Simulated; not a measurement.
# P2Rb2Mn2, RPBE: a self-consistent calculation at fixed positions

Program: an electronic-structure code (development build), plane waves with its own PAW datasets. The cell is a known structure type with other elements put in, then strained and with its atoms displaced. It was generated, and needn't be a real material.

## Input

Lengths are in Å, energies in eV and positions fractional. Keys for the starting density, mixing and convergence are left out.

```yaml
crystal:
  lattice:
    - [4.280711, 0.002705, 0.07229]
    - [0.002705, 4.003561, -0.136809]
    - [0.147569, -0.279277, 8.484786]
  atoms:
    - { symbol: P, position: [0.986383, 0.493403, 0.147541] }
    - { symbol: P, position: [0.497116, 0.993193, 0.842768] }
    - { symbol: Rb, position: [0.999098, 0.498554, 0.660284] }
    - { symbol: Rb, position: [0.496267, 0.999125, 0.345288] }
    - { symbol: Mn, position: [0.988787, 0.998941, 0.998253] }
    - { symbol: Mn, position: [0.502791, 0.496716, 0.001651] }
kpoints:
  mp_grid: { grid: [4, 5, 2], shift: [0.5, 0.5, 0.5] }
magnetization:
  spin_polarized: false
scf:
  occupations: { method: methfessel_paxton, width: 0.0367 }
  lower_state_search: "off"
hamiltonian:
  pseudopotentials: { kind: paw }
  xc: rpbe
basis:
  ecutwfc: 420
```

## Result

- Free energy: -15873.3972 eV per cell, -2645.5662 eV per atom (its zero depends on the PAW datasets)
- Energy extrapolated to zero smearing: -15873.3969 eV per cell
- Valence electrons: 58
- k-points at the start of the run: 20
- Spin: not polarised

Electrons near each atom are the smooth valence density's integral over a sphere (radii in Å: P 1.39, Rb 1.40, Mn 1.40). The spheres may overlap, only waves up to 11 Å⁻¹ are summed, and the values aren't ionic charges.

| Atom | Electrons |
|---|---|
| P 1 | 4.66 |
| P 2 | 4.59 |
| Rb 3 | 7.51 |
| Rb 4 | 7.50 |
| Mn 5 | 14.51 |
| Mn 6 | 14.49 |

Long-wave Fourier components of the smooth valence density, as the integral over the cell of the density times exp(-iG·r), in electrons:

| h k l | d, Å | Re | Im |
|---|---|---|---|
| 0 0 1 | 8.467 | 25.1 | 0.33 |
| 1 0 0 | 4.279 | -0.04 | 1.21 |
| 0 0 2 | 4.233 | 17.5 | 0.02 |
| 0 1 0 | 3.997 | 0.01 | -0.19 |
| 1 0 1 | 3.873 | 0.37 | 5.93 |
| 1 0 -1 | 3.767 | 0.17 | -3.45 |
| 0 1 -1 | 3.712 | -0.16 | 3.98 |
| 0 1 1 | 3.524 | -0.38 | -4.24 |
| 1 0 2 | 3.062 | 0.20 | -9.93 |
| 0 1 -2 | 3.009 | 0.27 | -11.6 |
| 1 0 -2 | 2.959 | -0.36 | 11.2 |
| 1 1 0 | 2.925 | 8.92 | 0.30 |
| 1 -1 0 | 2.916 | 8.92 | 0.17 |
| 0 0 3 | 2.822 | 24.6 | -0.62 |

This state isn't known to be the ground state. Spin polarisation was switched off, and a magnetic state may lie much lower.
